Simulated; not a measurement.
# Mn2Sr2In2, r2SCAN: a self-consistent calculation at fixed positions

Program: an electronic-structure code (development build), plane waves with its own PAW datasets. The cell is a known structure type with other elements put in, then strained and with its atoms displaced. It was generated, and needn't be a real material.

## Input

Lengths are in Å, energies in eV and positions fractional. Keys for the starting density, mixing and convergence are left out.

```yaml
crystal:
  lattice:
    - [4.73283, 0.110411, 0.029073]
    - [0.110411, 4.685031, -0.001973]
    - [0.049689, -0.003372, 8.146549]
  atoms:
    - { symbol: Mn, position: [0.005006, 0.974642, 0.990737] }
    - { symbol: Mn, position: [0.513941, 0.472206, 0.978031] }
    - { symbol: Sr, position: [0.49695, 0.035695, 0.654191] }
    - { symbol: Sr, position: [0.013403, 0.536099, 0.319557] }
    - { symbol: In, position: [0.456146, 0.987911, 0.207352] }
    - { symbol: In, position: [0.002416, 0.482701, 0.768487] }
kpoints:
  mp_grid: { grid: [4, 4, 3], shift: [0.5, 0.0, 0.5] }
magnetization:
  spin_polarized: false
scf:
  occupations: { method: cold, width: 0.0569 }
  lower_state_search: "off"
hamiltonian:
  pseudopotentials: { kind: paw }
  xc: r2scan
basis:
  ecutwfc: 500
```

## Result

- Free energy: -26136.9939 eV per cell, -4356.1657 eV per atom (its zero depends on the PAW datasets)
- Energy extrapolated to zero smearing: -26136.9944 eV per cell
- Valence electrons: 76
- k-points at the start of the run: 24
- Spin: not polarised

Electrons near each atom are the smooth valence density's integral over a sphere (radii in Å: Mn 1.40, Sr 1.40, In 1.40). The spheres may overlap, only waves up to 11 Å⁻¹ are summed, and the values aren't ionic charges.

| Atom | Electrons |
|---|---|
| Mn 1 | 13.96 |
| Mn 2 | 13.95 |
| Sr 3 | 7.99 |
| Sr 4 | 7.99 |
| In 5 | 11.51 |
| In 6 | 11.51 |

Long-wave Fourier components of the smooth valence density, as its integral over the cell times exp(-iG·r), in electrons:

| h k l | d, Å | Re | Im |
|---|---|---|---|
| 0 0 1 | 8.146 | 24.2 | 2.42 |
| 1 0 0 | 4.729 | 0.40 | -2.97 |
| 0 1 0 | 4.681 | 0.07 | -0.52 |
| 1 0 1 | 4.112 | -3.16 | 6.89 |
| 0 0 2 | 4.073 | -0.12 | 0.98 |
| 1 0 -1 | 4.068 | 2.56 | -6.33 |
| 0 1 -1 | 4.061 | -3.64 | 9.19 |
| 0 1 1 | 4.056 | 4.99 | -8.99 |
| 1 1 0 | 3.408 | -4.31 | 1.35 |
| 1 -1 0 | 3.251 | -4.70 | -7.41 |
| 1 1 1 | 3.152 | 21.4 | 2.00 |
| 1 1 -1 | 3.135 | 24.5 | -1.36 |
| 1 0 2 | 3.105 | -3.17 | 14.7 |
| 0 1 -2 | 3.075 | 3.50 | 15.0 |

This state isn't known to be the ground state.
